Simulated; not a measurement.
# O2NiNa, r2SCAN: a self-consistent calculation at fixed positions

Program: an electronic-structure code (development build), plane waves with its own PAW datasets. The cell is strained, with displaced atoms. It was generated, and needn't be a real material.

## Input

Lengths are in Å, energies in eV and positions fractional. Keys for the starting density, mixing and convergence are left out.

```yaml
crystal:
  lattice:
    - [-0.038939, 2.930091, 0.012956]
    - [2.751804, -1.501329, -0.037392]
    - [-0.683944, 1.450956, -5.332879]
  atoms:
    - { symbol: O, position: [0.297836, 0.788484, 0.206773] }
    - { symbol: O, position: [0.724675, 0.24721, 0.800838] }
    - { symbol: Ni, position: [0.979948, 0.988561, 0.018841] }
    - { symbol: Na, position: [0.487795, 0.503375, 0.50468] }
kpoints:
  mp_grid: { grid: [7, 7, 4], shift: [0.0, 0.0, 0.0] }
magnetization:
  spin_polarized: false
scf:
  occupations: { method: fermi_dirac }
  lower_state_search: "off"
hamiltonian:
  pseudopotentials: { kind: paw }
  xc: r2scan
basis:
  ecutwfc: 500
```

## Result

- Free energy: -8470.6978 eV per cell, -2117.6745 eV per atom (its zero depends on the PAW datasets)
- Energy extrapolated to zero smearing: -8470.6384 eV per cell
- Valence electrons: 39
- k-points at the start of the run: 99
- Spin: not polarised

Electrons near each atom are the smooth valence density's integral over a sphere (radii in Å: O 0.95, Ni 1.38, Na 1.40). The spheres may overlap, only waves up to 11 Å⁻¹ are summed, and the values aren't ionic charges.

| Atom | Electrons |
|---|---|
| O 1 | 5.66 |
| O 2 | 5.59 |
| Ni 3 | 17.93 |
| Na 4 | 8.52 |

Long-wave Fourier components of the smooth valence density, as its integral over the cell times exp(-iG·r), in electrons:

| h k l | d, Å | Re | Im |
|---|---|---|---|
| 0 0 1 | 5.346 | 11.3 | -1.73 |
| 0 1 0 | 2.715 | 7.40 | 0.93 |
| 0 0 2 | 2.673 | 11.8 | -3.02 |
| 1 -1 1 | 2.561 | 4.64 | -1.23 |
| 0 1 -1 | 2.538 | 11.1 | 3.03 |
| 1 0 0 | 2.514 | 4.26 | 1.17 |
| 1 -1 0 | 2.507 | 10.6 | 0.95 |
| 1 0 1 | 2.446 | 10.6 | 1.10 |
| 0 1 1 | 2.317 | 24.5 | -1.79 |
| 1 -1 2 | 2.153 | 22.4 | -1.84 |
| 1 0 -1 | 2.135 | 22.0 | 3.00 |
| 1 -1 -1 | 2.060 | 2.80 | 0.98 |
| 0 1 -2 | 2.022 | 0.74 | 3.29 |
| 1 0 2 | 2.017 | 3.01 | -0.99 |

This state isn't known to be the ground state.
